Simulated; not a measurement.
# Sc3MgB, BLYP: a self-consistent calculation at fixed positions

Program: an electronic-structure code (development build), plane waves with its own PAW datasets. The cell is a known structure type with other elements put in, then strained and with its atoms displaced. It was generated, and needn't be a real material.

## Input

Lengths are in Å, energies in eV and positions fractional. Keys for the starting density, mixing and convergence are left out.

```yaml
crystal:
  lattice:
    - [4.462601, -0.083056, 0.019426]
    - [-0.083056, 4.557529, 0.145378]
    - [0.019426, 0.145378, 4.558299]
  atoms:
    - { symbol: Sc, position: [0.986818, 0.511253, 0.504206] }
    - { symbol: Sc, position: [0.481316, 0.007451, 0.49617] }
    - { symbol: Sc, position: [0.504074, 0.510612, 0.001217] }
    - { symbol: Mg, position: [0.002838, 0.998189, 0.020681] }
    - { symbol: B, position: [0.521601, 0.491702, 0.49006] }
kpoints:
  mp_grid: { grid: [4, 4, 4], shift: [0.5, 0.0, 0.5] }
magnetization:
  spin_polarized: false
scf:
  occupations: { method: cold, width: 0.1025 }
  lower_state_search: "off"
hamiltonian:
  pseudopotentials: { kind: paw }
  xc: blyp
basis:
  ecutwfc: 420
```

## Result

- Free energy: -8508.2791 eV per cell, -1701.6558 eV per atom (its zero depends on the PAW datasets)
- Energy extrapolated to zero smearing: -8508.2760 eV per cell
- Valence electrons: 46
- k-points at the start of the run: 32
- Spin: not polarised

Electrons near each atom are the smooth valence density's integral over a sphere (radii in Å: Sc 1.40, Mg 1.40, B 1.15). The spheres may overlap, only waves up to 11 Å⁻¹ are summed, and the values aren't ionic charges.

| Atom | Electrons |
|---|---|
| Sc 1 | 9.83 |
| Sc 2 | 9.73 |
| Sc 3 | 9.74 |
| Mg 4 | 9.05 |
| B 5 | 3.13 |

Long-wave Fourier components of the smooth valence density, as its integral over the cell times exp(-iG·r), in electrons:

| h k l | d, Å | Re | Im |
|---|---|---|---|
| 0 0 1 | 4.551 | -2.44 | -1.31 |
| 0 1 0 | 4.548 | -2.36 | 0.72 |
| 1 0 0 | 4.460 | -2.25 | 0.15 |
| 0 1 1 | 3.325 | 2.30 | -0.64 |
| 1 -1 0 | 3.245 | 2.51 | -2.45 |
| 1 0 1 | 3.202 | 2.23 | -0.47 |
| 1 0 -1 | 3.169 | 2.35 | 0.44 |
| 1 1 0 | 3.127 | 2.39 | -1.33 |
| 0 1 -1 | 3.119 | 2.40 | 1.57 |
| 1 -1 -1 | 2.691 | 22.5 | 3.16 |
| 1 1 1 | 2.641 | 22.2 | -0.97 |
| 1 -1 1 | 2.596 | 21.8 | 1.02 |
| 1 1 -1 | 2.518 | 21.6 | 0.98 |
| 0 0 2 | 2.276 | 21.4 | -1.53 |

This state isn't known to be the ground state.
